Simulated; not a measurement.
# V2Cl6, PBE: a self-consistent calculation at fixed positions

Program: an electronic-structure code (development build), plane waves with its own PAW datasets. The cell is a slab in vacuum. It was generated, and needn't be a real material.

## Input

Lengths are in Å, energies in eV and positions fractional. Keys for the starting density, mixing and convergence are left out.

```yaml
crystal:
  lattice:
    - [6.005182, 0.0, 0.0]
    - [3.101757, 5.236268, 0.0]
    - [0.0, 0.0, 15.145591]
  atoms:
    - { symbol: V, position: [0.292023, 0.270614, 0.059998] }
    - { symbol: V, position: [0.649311, 0.615469, 0.025998] }
    - { symbol: Cl, position: [0.972236, 0.320532, 0.151192] }
    - { symbol: Cl, position: [0.652772, 0.940012, 0.127038] }
    - { symbol: Cl, position: [0.284948, 0.660555, 0.133741] }
    - { symbol: Cl, position: [0.609311, 0.330142, 0.327559] }
    - { symbol: Cl, position: [0.000194, 0.596699, 0.343299] }
    - { symbol: Cl, position: [0.297227, 0.940774, 0.33886] }
kpoints:
  mp_grid: { grid: [4, 4, 1], shift: [0.0, 0.5, 0.0] }
magnetization:
  spin_polarized: false
scf:
  occupations: { method: fermi_dirac }
  lower_state_search: "off"
hamiltonian:
  pseudopotentials: { kind: paw }
  xc: pbe
basis:
  ecutwfc: 420
```

## Result

- Free energy: -12297.3067 eV per cell, -1537.1633 eV per atom (its zero depends on the PAW datasets)
- Energy extrapolated to zero smearing: -12296.9650 eV per cell
- Valence electrons: 68
- k-points at the start of the run: 8
- Spin: not polarised

Electrons near each atom are the smooth valence density's integral over a sphere (radii in Å: V 1.40, Cl 1.28). The spheres may overlap, only waves up to 11 Å⁻¹ are summed, and the values aren't ionic charges.

| Atom | Electrons |
|---|---|
| V 1 | 11.85 |
| V 2 | 11.58 |
| Cl 3 | 6.14 |
| Cl 4 | 6.17 |
| Cl 5 | 6.08 |
| Cl 6 | 5.87 |
| Cl 7 | 5.87 |
| Cl 8 | 5.87 |

Long-wave Fourier components of the smooth valence density, as the integral over the cell of the density times exp(-iG·r), in electrons:

| h k l | d, Å | Re | Im |
|---|---|---|---|
| 0 0 1 | 15.146 | 26.6 | -39.9 |
| 0 0 2 | 7.573 | 8.19 | -13.7 |
| 1 1 0 | 5.252 | -10.9 | -7.33 |
| 0 1 0 | 5.236 | -11.6 | -1.50 |
| 1 0 0 | 5.167 | -8.39 | -3.53 |
| 0 0 3 | 5.048 | 16.5 | -24.4 |
| 1 1 1 | 4.962 | -12.0 | -2.92 |
| 1 1 -1 | 4.962 | -9.58 | -9.45 |
| 0 1 1 | 4.949 | -9.54 | 2.25 |
| 0 1 -1 | 4.949 | -6.04 | -5.78 |
| 1 0 1 | 4.890 | -12.4 | 1.49 |
| 1 0 -1 | 4.890 | -4.98 | -1.35 |
| 1 1 2 | 4.316 | -9.34 | 2.38 |
| 1 1 -2 | 4.316 | -8.36 | -13.2 |

This state isn't known to be the ground state.
